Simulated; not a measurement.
# SePd, a composed functional: a self-consistent calculation at fixed positions

Program: an electronic-structure code (development build), plane waves with its own PAW datasets. The cell is a known structure type with other elements put in, at an estimated volume. It was generated, and needn't be a real material.

## Input

Lengths are in Å, energies in eV and positions fractional. Keys for the starting density, mixing and convergence are left out.

```yaml
crystal:
  lattice:
    - [0.0, 2.73080337, 2.73080337]
    - [2.73080337, 0.0, 2.73080337]
    - [2.73080337, 2.73080337, 0.0]
  atoms:
    - { symbol: Se, position: [0.5, 0.5, 0.5] }
    - { symbol: Pd, position: [0.0, 0.0, 0.0] }
kpoints:
  mp_grid: { grid: [6, 6, 6], shift: [0.0, 0.0, 0.0] }
magnetization:
  spin_polarized: false
scf:
  occupations: { method: fermi_dirac }
  lower_state_search: "off"
hamiltonian:
  pseudopotentials: { kind: paw }
  xc:
    exchange: { pbe: { weight: 1.0, kappa: 0.451, mu: 0.1531 } }
    correlation: { pbe: { weight: 1.0, beta: 0.0758 } }
basis:
  ecutwfc: 420
```

## Result

- Free energy: -12340.3423 eV per cell, -6170.1712 eV per atom (its zero depends on the PAW datasets)
- Energy extrapolated to zero smearing: -12340.3153 eV per cell
- Valence electrons: 34
- k-points at the start of the run: 16
- Spin: not polarised

Electrons near each atom are the smooth valence density's integral over a sphere (radii in Å: Se 1.40, Pd 1.40). The spheres may overlap, only waves up to 11 Å⁻¹ are summed, and the values aren't ionic charges.

| Atom | Electrons |
|---|---|
| Se 1 | 14.90 |
| Pd 2 | 17.06 |

Long-wave Fourier components of the smooth valence density, as the integral over the cell of the density times exp(-iG·r), in electrons:

| h k l | d, Å | Re | Im |
|---|---|---|---|
| 0 0 1 | 3.153 | 0.92 | 0.00 |
| 0 1 0 | 3.153 | 0.92 | 0.00 |
| 1 0 0 | 3.153 | 0.92 | 0.00 |
| 1 1 1 | 3.153 | 0.92 | 0.00 |
| 0 1 1 | 2.731 | 20.8 | 0.00 |
| 1 0 1 | 2.731 | 20.8 | 0.00 |
| 1 1 0 | 2.731 | 20.8 | 0.00 |
| 0 1 -1 | 1.931 | 14.5 | 0.00 |
| 1 0 -1 | 1.931 | 14.5 | 0.00 |
| 1 1 2 | 1.931 | 14.5 | 0.00 |
| 1 2 1 | 1.931 | 14.5 | 0.00 |
| 1 -1 0 | 1.931 | 14.5 | 0.00 |
| 2 1 1 | 1.931 | 14.5 | 0.00 |
| 0 1 2 | 1.647 | -1.07 | 0.00 |

This state isn't known to be the ground state.
